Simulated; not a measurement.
# Li4Yb2O4, r2SCAN: a self-consistent calculation at fixed positions

Program: an electronic-structure code (development build), plane waves with its own PAW datasets. The cell is a known structure type with other elements put in, at an estimated volume. It was generated, and needn't be a real material.

## Input

Lengths are in Å, energies in eV and positions fractional. Keys for the starting density, mixing and convergence are left out.

```yaml
crystal:
  lattice:
    - [3.89994519, 3.05233623, 0.0]
    - [-3.89994519, 3.05233623, 0.0]
    - [1.9499731, 1.52616862, -5.00363182]
  atoms:
    - { symbol: Li, position: [0.0369, 0.25, 0.4262] }
    - { symbol: Li, position: [0.5369, 0.75, 0.4262] }
    - { symbol: Li, position: [0.4631, 0.25, 0.5738] }
    - { symbol: Li, position: [0.9631, 0.75, 0.5738] }
    - { symbol: Yb, position: [0.25, 0.75, 0.0] }
    - { symbol: Yb, position: [0.75, 0.25, 0.0] }
    - { symbol: O, position: [0.3577, 0.0, 0.2846] }
    - { symbol: O, position: [0.8577, 0.5, 0.2846] }
    - { symbol: O, position: [0.1423, 0.5, 0.7154] }
    - { symbol: O, position: [0.6423, 0.0, 0.7154] }
  symmetry: { detect: false, time_reversal: true }
kpoints:
  mp_grid: { grid: [4, 4, 4], shift: [0.0, 0.5, 0.0] }
magnetization:
  spin_polarized: true
scf:
  occupations: { method: fermi_dirac }
  lower_state_search: "off"
hamiltonian:
  pseudopotentials: { kind: paw }
  xc: r2scan
basis:
  ecutwfc: 500
```

## Result

- Free energy: -30718.4943 eV per cell, -3071.8494 eV per atom (its zero depends on the PAW datasets)
- Energy extrapolated to zero smearing: -30718.4343 eV per cell
- Valence electrons: 84
- k-points at the start of the run: 32
- Spin: collinear
- Total spin moment of the cell: about -1.3 μB

Electrons near each atom are the smooth valence density's integral over a sphere (radii in Å: Li 1.40, Yb 1.40, O 0.95). The spheres may overlap, only waves up to 11 Å⁻¹ are summed, and the values aren't ionic charges. The spin moments are the program's own, from other spheres that don't overlap.

| Atom | Electrons | Spin moment, μB |
|---|---|---|
| Li 1 | 3.26 | 0.00 |
| Li 2 | 3.26 | 0.00 |
| Li 3 | 3.26 | 0.00 |
| Li 4 | 3.26 | 0.00 |
| Yb 5 | 22.61 | -0.62 |
| Yb 6 | 22.61 | -0.62 |
| O 7 | 5.80 | -0.02 |
| O 8 | 5.80 | -0.02 |
| O 9 | 5.80 | -0.02 |
| O 10 | 5.80 | -0.02 |

Long-wave Fourier components of the smooth valence density, as its integral over the cell times exp(-iG·r), in electrons:

| h k l | d, Å | Re | Im |
|---|---|---|---|
| 0 0 1 | 5.004 | 27.5 | 0.00 |
| 1 -1 1 | 3.634 | -47.2 | 0.00 |
| 1 -1 0 | 3.634 | -47.2 | 0.00 |
| 1 1 1 | 2.920 | 19.2 | 0.00 |
| 1 1 0 | 2.920 | 19.2 | 0.00 |
| 1 -1 2 | 2.535 | -19.2 | 0.00 |
| 1 -1 -1 | 2.535 | -19.2 | 0.00 |
| 0 0 2 | 2.502 | 18.9 | 0.00 |
| 0 2 0 | 2.404 | -19.6 | 0.00 |
| 2 0 1 | 2.404 | -19.6 | 0.00 |
| 1 1 2 | 2.252 | 43.6 | 0.00 |
| 1 1 -1 | 2.252 | 43.6 | 0.00 |
| 2 0 2 | 2.167 | -23.0 | 0.00 |
| 0 2 1 | 2.167 | -23.0 | 0.00 |

This state isn't known to be the ground state.
